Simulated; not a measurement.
# Co2Pr2Al, PBE +U: a self-consistent calculation at fixed positions

Program: an electronic-structure code (development build), plane waves with its own PAW datasets. The cell matches entry 8104101 of the Crystallography Open Database, at 1.050 times its volume per atom.

## Input

Lengths are in Å, energies in eV and positions fractional. Keys for the starting density, mixing and convergence are left out.

```yaml
crystal:
  lattice:
    - [-2.11366653, 2.83214646, 4.44158623]
    - [2.11366653, -2.83214646, 4.44158623]
    - [2.11366653, 2.83214646, -4.44158623]
  atoms:
    - { symbol: Co, position: [0.7307, 0.5, 0.2307], spin: 3.0 }
    - { symbol: Co, position: [0.2693, 0.5, 0.7693], spin: 3.0 }
    - { symbol: Pr, position: [0.29762, 0.79762, 0.5], spin: 2.0 }
    - { symbol: Pr, position: [0.70238, 0.20238, 0.5], spin: 2.0 }
    - { symbol: Al, position: [0.0, 0.0, 0.0] }
kpoints:
  mp_grid: { grid: [4, 5, 5], shift: [0.0, 0.5, 0.5] }
magnetization:
  spin_polarized: true
scf:
  occupations: { method: fermi_dirac, width: 0.0577 }
hamiltonian:
  pseudopotentials: { kind: paw }
  xc: pbe
  hubbard:
    projectors: all-electron-ortho-atomic
    sites:
      - { species: Co, l: d, u_eff: 4.17 }
      - { species: Pr, l: f, u_eff: 2.03 }
basis:
  ecutwfc: 420
```

## Result

- Free energy: -24654.3424 eV per cell, -4930.8685 eV per atom (its zero depends on the PAW datasets)
- Energy extrapolated to zero smearing: -24654.3145 eV per cell
- Valence electrons: 63
- k-points at the start of the run: 51
- Spin: collinear
- Total spin moment of the cell: about 1.4 μB

Electrons near each atom are the smooth valence density's integral over a sphere (radii in Å: Co 1.39, Pr 1.40, Al 1.40). The spheres may overlap, only waves up to 11 Å⁻¹ are summed, and the values aren't ionic charges. The spin moments are the program's own, from other spheres that don't overlap.

| Atom | Electrons | Spin moment, μB |
|---|---|---|
| Co 1 | 16.47 | -1.83 |
| Co 2 | 16.47 | -1.83 |
| Pr 3 | 10.47 | 2.21 |
| Pr 4 | 10.47 | 2.21 |
| Al 5 | 2.19 | 0.01 |

Long-wave Fourier components of the smooth valence density, as the integral over the cell of the density times exp(-iG·r), in electrons:

| h k l | d, Å | Re | Im |
|---|---|---|---|
| 0 1 -1 | 4.776 | -7.29 | 0.00 |
| 1 0 0 | 4.776 | -7.31 | 0.00 |
| 1 1 -1 | 4.442 | 16.8 | 0.00 |
| 0 1 0 | 3.817 | -22.4 | 0.00 |
| 1 0 -1 | 3.817 | -22.4 | 0.00 |
| 0 0 1 | 3.388 | -8.99 | 0.00 |
| 1 -1 0 | 3.388 | -8.99 | 0.00 |
| 1 -1 1 | 2.832 | -13.0 | 0.00 |
| 0 2 -1 | 2.694 | 10.9 | 0.00 |
| 1 1 0 | 2.694 | 10.9 | 0.00 |
| 1 1 -2 | 2.694 | 10.9 | 0.00 |
| 2 0 -1 | 2.694 | 10.9 | 0.00 |
| 1 2 -2 | 2.624 | 4.45 | 0.00 |
| 2 1 -1 | 2.624 | 4.45 | 0.00 |

A later search on this cell and these settings reached a lower state, so the state above isn't the ground state. An open f shell has many self-consistent states, and a run often ends in a higher one.
